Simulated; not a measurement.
# InLu3N, PBE: a self-consistent calculation at fixed positions

Program: an electronic-structure code (development build), plane waves with its own PAW datasets. The cell is a known structure type with other elements put in, at an estimated volume. It was generated, and needn't be a real material.

## Input

Lengths are in Å, energies in eV and positions fractional. Keys for the starting density, mixing and convergence are left out.

```yaml
crystal:
  lattice:
    - [4.791334, 0.0, 0.0]
    - [0.0, 4.791334, 0.0]
    - [0.0, 0.0, 4.791334]
  atoms:
    - { symbol: In, position: [0.0, 0.0, 0.0] }
    - { symbol: Lu, position: [0.5, 0.5, 0.0] }
    - { symbol: Lu, position: [0.0, 0.5, 0.5] }
    - { symbol: Lu, position: [0.5, 0.0, 0.5] }
    - { symbol: "N", position: [0.5, 0.5, 0.5] }
kpoints:
  mp_grid: { grid: [4, 4, 4], shift: [0.5, 0.5, 0.5] }
magnetization:
  spin_polarized: false
scf:
  occupations: { method: fermi_dirac }
  lower_state_search: "off"
hamiltonian:
  pseudopotentials: { kind: paw }
  xc: pbe
basis:
  ecutwfc: 420
```

## Result

- Free energy: -50183.8181 eV per cell, -10036.7636 eV per atom (its zero depends on the PAW datasets)
- Energy extrapolated to zero smearing: -50183.7677 eV per cell
- Valence electrons: 93
- k-points at the start of the run: 4
- Spin: not polarised

Electrons near each atom are the smooth valence density's integral over a sphere (radii in Å: In 1.40, Lu 1.40, N 1.02). The spheres may overlap, only waves up to 11 Å⁻¹ are summed, and the values aren't ionic charges.

| Atom | Electrons |
|---|---|
| In 1 | 11.50 |
| Lu 2 | 22.91 |
| Lu 3 | 22.91 |
| Lu 4 | 22.91 |
| N 5 | 4.84 |

Long-wave Fourier components of the smooth valence density, as its integral over the cell times exp(-iG·r), in electrons:

| h k l | d, Å | Re | Im |
|---|---|---|---|
| 0 0 1 | 4.791 | -15.1 | 0.00 |
| 0 1 0 | 4.791 | -15.1 | 0.00 |
| 1 0 0 | 4.791 | -15.1 | 0.00 |
| 0 1 1 | 3.388 | -6.15 | 0.00 |
| 0 1 -1 | 3.388 | -6.15 | 0.00 |
| 1 0 1 | 3.388 | -6.15 | 0.00 |
| 1 0 -1 | 3.388 | -6.15 | 0.00 |
| 1 1 0 | 3.388 | -6.15 | 0.00 |
| 1 -1 0 | 3.388 | -6.15 | 0.00 |
| 1 1 1 | 2.766 | 52.7 | 0.00 |
| 1 1 -1 | 2.766 | 52.7 | 0.00 |
| 1 -1 1 | 2.766 | 52.7 | 0.00 |
| 1 -1 -1 | 2.766 | 52.7 | 0.00 |
| 0 0 2 | 2.396 | 53.0 | 0.00 |

This state isn't known to be the ground state.
